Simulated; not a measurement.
# Na, PBE: a self-consistent calculation at fixed positions

Program: an electronic-structure code (development build), plane waves with its own PAW datasets. The system is an isolated atom, molecule or cluster in a periodic box.

## Input

Lengths are in Å, energies in eV and positions fractional. Keys for the starting density, mixing and convergence are left out.

```yaml
crystal:
  lattice:
    - [6.08567, 0.0, 0.0]
    - [0.0, 6.520351, 0.0]
    - [0.0, 0.0, 5.256974]
  atoms:
    - { symbol: Na, position: [0.654192, 0.458869, 0.34606] }
kpoints:
  mp_grid: { grid: [1, 1, 1], shift: [0.0, 0.0, 0.0] }
magnetization:
  spin_polarized: false
scf:
  occupations: { method: fermi_dirac }
  lower_state_search: "off"
hamiltonian:
  pseudopotentials: { kind: paw }
  xc: pbe
basis:
  ecutwfc: 420
```

## Result

- Free energy: -1486.1224 eV per cell, -1486.1224 eV per atom (its zero depends on the PAW datasets)
- Energy extrapolated to zero smearing: -1486.0531 eV per cell
- Valence electrons: 9
- k-points at the start of the run: 1
- Spin: not polarised

Electrons near each atom are the smooth valence density's integral over a sphere (radii in Å: Na 1.40). The spheres may overlap, only waves up to 11 Å⁻¹ are summed, and the values aren't ionic charges.

| Atom | Electrons |
|---|---|
| Na 1 | 8.11 |

Long-wave Fourier components of the smooth valence density, as its integral over the cell times exp(-iG·r), in electrons:

| h k l | d, Å | Re | Im |
|---|---|---|---|
| 0 1 0 | 6.520 | -7.76 | -2.05 |
| 1 0 0 | 6.086 | -4.48 | 6.52 |
| 0 0 1 | 5.257 | -4.35 | -6.30 |
| 1 1 0 | 4.449 | 5.65 | -4.86 |
| 1 -1 0 | 4.449 | 2.51 | -7.02 |
| 0 1 1 | 4.093 | 2.46 | 6.86 |
| 0 1 -1 | 4.093 | 5.53 | -4.74 |
| 1 0 1 | 3.978 | 7.23 | -0.01 |
| 1 0 -1 | 3.978 | -2.58 | -6.76 |
| 1 1 1 | 3.396 | -6.71 | -1.76 |
| 1 1 -1 | 3.396 | 0.74 | 6.89 |
| 1 -1 1 | 3.396 | -6.70 | 1.78 |
| 1 -1 -1 | 3.396 | 4.05 | 5.63 |
| 0 2 0 | 3.260 | 5.98 | 3.40 |

This state isn't known to be the ground state.
